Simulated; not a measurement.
# Zn2Pd2, PBEsol: a self-consistent calculation at fixed positions

Program: an electronic-structure code (development build), plane waves with its own PAW datasets. The cell is strained, with displaced atoms. It was generated, and needn't be a real material.

## Input

Lengths are in Å, energies in eV and positions fractional. Keys for the starting density, mixing and convergence are left out.

```yaml
crystal:
  lattice:
    - [4.108509, -0.076835, 0.05454]
    - [-0.076835, 4.042735, -0.078199]
    - [0.04451, -0.063818, 3.231171]
  atoms:
    - { symbol: Zn, position: [0.951655, 0.55242, 0.496678] }
    - { symbol: Zn, position: [0.526953, 0.963038, 0.468291] }
    - { symbol: Pd, position: [0.984006, 0.999924, 0.977941] }
    - { symbol: Pd, position: [0.479436, 0.516841, 0.048698] }
kpoints:
  mp_grid: { grid: [5, 5, 6], shift: [0.5, 0.0, 0.5] }
magnetization:
  spin_polarized: false
scf:
  occupations: { method: fermi_dirac, width: 0.0124 }
  lower_state_search: "off"
hamiltonian:
  pseudopotentials: { kind: paw }
  xc: pbesol
basis:
  ecutwfc: 420
```

## Result

- Free energy: -20376.4208 eV per cell, -5094.1052 eV per atom (its zero depends on the PAW datasets)
- Energy extrapolated to zero smearing: -20376.4205 eV per cell
- Valence electrons: 60
- k-points at the start of the run: 75
- Spin: not polarised

Electrons near each atom are the smooth valence density's integral over a sphere (radii in Å: Zn 1.40, Pd 1.40). The spheres may overlap, only waves up to 11 Å⁻¹ are summed, and the values aren't ionic charges.

| Atom | Electrons |
|---|---|
| Zn 1 | 11.78 |
| Zn 2 | 11.87 |
| Pd 3 | 17.53 |
| Pd 4 | 17.58 |

Long-wave Fourier components of the smooth valence density, as its integral over the cell times exp(-iG·r), in electrons:

| h k l | d, Å | Re | Im |
|---|---|---|---|
| 1 0 0 | 4.105 | -0.26 | 4.17 |
| 0 1 0 | 4.038 | 0.34 | 6.88 |
| 0 0 1 | 3.228 | 6.56 | -3.96 |
| 1 -1 0 | 2.933 | 8.14 | 2.14 |
| 1 1 0 | 2.827 | 5.81 | 1.08 |
| 1 0 1 | 2.570 | 0.27 | 2.00 |
| 0 1 -1 | 2.570 | -0.36 | -6.28 |
| 1 0 -1 | 2.506 | 0.70 | -9.36 |
| 0 1 1 | 2.476 | 1.06 | -0.14 |
| 1 -1 1 | 2.223 | 29.1 | 4.22 |
| 1 1 -1 | 2.136 | 29.1 | 1.09 |
| 1 -1 -1 | 2.123 | 25.8 | 3.88 |
| 1 1 1 | 2.118 | 28.5 | 1.36 |
| 2 0 0 | 2.053 | 26.4 | 5.04 |

This state isn't known to be the ground state.
